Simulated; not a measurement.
# MoSe, PBEsol with spin-orbit coupling: a self-consistent calculation at fixed positions

Program: an electronic-structure code (development build), plane waves with its own PAW datasets. The cell is a known structure type with other elements put in, at an estimated volume. It was generated, and needn't be a real material.

## Input

Lengths are in Å, energies in eV and positions fractional. Keys for the starting density, mixing and convergence are left out.

```yaml
crystal:
  lattice:
    - [0.0, 2.608336, 2.608336]
    - [2.608336, 0.0, 2.608336]
    - [2.608336, 2.608336, 0.0]
  atoms:
    - { symbol: Mo, position: [0.0, 0.0, 0.0] }
    - { symbol: Se, position: [0.5, 0.5, 0.5] }
kpoints:
  mp_grid: { grid: [6, 6, 6], shift: [0.0, 0.0, 0.0] }
magnetization:
  noncollinear: true
  spin_orbit: true
scf:
  occupations: { method: fermi_dirac, width: 0.0253 }
hamiltonian:
  pseudopotentials: { kind: paw_fr }
  xc: pbesol
basis:
  ecutwfc: 420
```

## Result

- Free energy: -10321.9122 eV per cell, -5160.9561 eV per atom (its zero depends on the PAW datasets)
- Energy extrapolated to zero smearing: -10321.9088 eV per cell
- Valence electrons: 30
- k-points at the start of the run: 16
- Spin: spinor wavefunctions, with every site's spin moment under 0.01 μB

Electrons near each atom are the smooth valence density's integral over a sphere (radii in Å: Mo 1.40, Se 1.40). The spheres may overlap, only waves up to 11 Å⁻¹ are summed, and the values aren't ionic charges.

| Atom | Electrons |
|---|---|
| Mo 1 | 12.58 |
| Se 2 | 15.42 |

Long-wave Fourier components of the smooth valence density, as its integral over the cell times exp(-iG·r), in electrons:

| h k l | d, Å | Re | Im |
|---|---|---|---|
| 0 0 1 | 3.012 | -3.13 | 0.00 |
| 0 1 0 | 3.012 | -3.13 | 0.00 |
| 1 0 0 | 3.012 | -3.13 | 0.00 |
| 1 1 1 | 3.012 | -3.13 | 0.00 |
| 0 1 1 | 2.608 | 16.4 | 0.00 |
| 1 0 1 | 2.608 | 16.4 | 0.00 |
| 1 1 0 | 2.608 | 16.4 | 0.00 |
| 0 1 -1 | 1.844 | 10.9 | 0.00 |
| 1 0 -1 | 1.844 | 10.9 | 0.00 |
| 1 1 2 | 1.844 | 10.9 | 0.00 |
| 1 2 1 | 1.844 | 10.9 | 0.00 |
| 1 -1 0 | 1.844 | 10.9 | 0.00 |
| 2 1 1 | 1.844 | 10.9 | 0.00 |
| 0 1 2 | 1.573 | -3.40 | 0.00 |

A later search on this cell and these settings reached a state 2.4 meV per atom lower, so the state above isn't the ground state.
